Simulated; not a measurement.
# VBr2, r2SCAN: a self-consistent calculation at fixed positions

Program: an electronic-structure code (development build), plane waves with its own PAW datasets. The cell is a known structure type with other elements put in, then strained and with its atoms displaced. It was generated, and needn't be a real material.

## Input

Lengths are in Å, energies in eV and positions fractional. Keys for the starting density, mixing and convergence are left out.

```yaml
crystal:
  lattice:
    - [1.918027, 3.278178, -0.014812]
    - [-1.938315, 3.289891, -0.049767]
    - [0.056609, -0.060381, 5.986833]
  atoms:
    - { symbol: V, position: [0.032963, 0.007965, 0.996435] }
    - { symbol: Br, position: [0.353934, 0.345554, 0.245023] }
    - { symbol: Br, position: [0.644696, 0.670146, 0.757441] }
kpoints:
  mp_grid: { grid: [5, 5, 3], shift: [0.0, 0.0, 0.5] }
magnetization:
  spin_polarized: false
scf:
  occupations: { method: fermi_dirac, width: 0.0123 }
  lower_state_search: "off"
hamiltonian:
  pseudopotentials: { kind: paw }
  xc: r2scan
basis:
  ecutwfc: 500
```

## Result

- Free energy: -8504.3759 eV per cell, -2834.7920 eV per atom (its zero depends on the PAW datasets)
- Energy extrapolated to zero smearing: -8504.3753 eV per cell
- Valence electrons: 27
- k-points at the start of the run: 38
- Spin: not polarised

Electrons near each atom are the smooth valence density's integral over a sphere (radii in Å: V 1.40, Br 1.40). The spheres may overlap, only waves up to 11 Å⁻¹ are summed, and the values aren't ionic charges.

| Atom | Electrons |
|---|---|
| V 1 | 11.86 |
| Br 2 | 6.15 |
| Br 3 | 6.18 |

Long-wave Fourier components of the smooth valence density, as the integral over the cell of the density times exp(-iG·r), in electrons:

| h k l | d, Å | Re | Im |
|---|---|---|---|
| 0 0 1 | 5.985 | 11.7 | 0.24 |
| 0 1 0 | 3.333 | 5.32 | -0.27 |
| 1 0 0 | 3.317 | 4.54 | -1.86 |
| 1 1 0 | 3.284 | 6.15 | -2.15 |
| 0 0 2 | 2.993 | 2.63 | 0.47 |
| 0 1 -1 | 2.945 | 12.7 | -0.79 |
| 1 0 1 | 2.908 | 3.59 | -1.52 |
| 1 1 -1 | 2.903 | 2.71 | -2.09 |
| 1 0 -1 | 2.894 | 11.9 | -1.82 |
| 0 1 1 | 2.881 | 3.46 | 0.04 |
| 1 1 1 | 2.855 | 12.5 | -2.14 |
| 0 1 -2 | 2.256 | 8.13 | -0.68 |
| 1 1 -2 | 2.234 | 6.89 | -1.98 |
| 1 0 2 | 2.228 | 7.81 | -1.09 |

This state isn't known to be the ground state.
